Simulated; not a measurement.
# Pd2Tl4, PBE: a self-consistent calculation at fixed positions

Program: an electronic-structure code (development build), plane waves with its own PAW datasets. The cell matches entry 1524515 of the Crystallography Open Database, at 1.023 times its volume per atom.

## Input

Lengths are in Å, energies in eV and positions fractional. Keys for the starting density, mixing and convergence are left out.

```yaml
crystal:
  lattice:
    - [-3.38134249, 3.38134249, 2.89570272]
    - [3.38134249, -3.38134249, 2.89570272]
    - [3.38134249, 3.38134249, -2.89570272]
  atoms:
    - { symbol: Pd, position: [0.25, 0.25, 0.0] }
    - { symbol: Pd, position: [0.75, 0.75, 0.0] }
    - { symbol: Tl, position: [0.6656, 0.1656, 0.8312] }
    - { symbol: Tl, position: [0.1656, 0.3344, 0.5] }
    - { symbol: Tl, position: [0.3344, 0.8344, 0.1688] }
    - { symbol: Tl, position: [0.8344, 0.6656, 0.5] }
kpoints:
  mp_grid: { grid: [4, 4, 4], shift: [0.5, 0.5, 0.5] }
magnetization:
  spin_polarized: false
scf:
  occupations: { method: fermi_dirac }
  lower_state_search: "off"
hamiltonian:
  pseudopotentials: { kind: paw }
  xc: pbe
basis:
  ecutwfc: 420
```

## Result

- Free energy: -59723.1041 eV per cell, -9953.8507 eV per atom (its zero depends on the PAW datasets)
- Energy extrapolated to zero smearing: -59723.0757 eV per cell
- Valence electrons: 88
- k-points at the start of the run: 11
- Spin: not polarised

Electrons near each atom are the smooth valence density's integral over a sphere (radii in Å: Pd 1.40, Tl 1.40). The spheres may overlap, only waves up to 11 Å⁻¹ are summed, and the values aren't ionic charges.

| Atom | Electrons |
|---|---|
| Pd 1 | 17.27 |
| Pd 2 | 17.27 |
| Tl 3 | 11.31 |
| Tl 4 | 11.31 |
| Tl 5 | 11.31 |
| Tl 6 | 11.31 |

Long-wave Fourier components of the smooth valence density, as its integral over the cell times exp(-iG·r), in electrons:

| h k l | d, Å | Re | Im |
|---|---|---|---|
| 0 0 1 | 4.782 | 20.0 | 0.00 |
| 1 -1 0 | 4.782 | 20.0 | 0.00 |
| 1 -1 1 | 3.381 | 10.3 | 0.00 |
| 1 -1 -1 | 3.381 | 10.3 | 0.00 |
| 1 1 -1 | 2.896 | 3.86 | 0.00 |
| 0 1 1 | 2.681 | 18.2 | 0.00 |
| 0 1 -2 | 2.681 | -18.2 | 0.00 |
| 1 0 1 | 2.681 | -18.2 | 0.00 |
| 1 0 -2 | 2.681 | 18.2 | 0.00 |
| 1 -2 0 | 2.681 | -18.2 | 0.00 |
| 1 -2 1 | 2.681 | 18.2 | 0.00 |
| 2 -1 0 | 2.681 | 18.2 | 0.00 |
| 2 -1 -1 | 2.681 | -18.2 | 0.00 |
| 0 2 -1 | 2.477 | -25.1 | 0.00 |

This state isn't known to be the ground state.
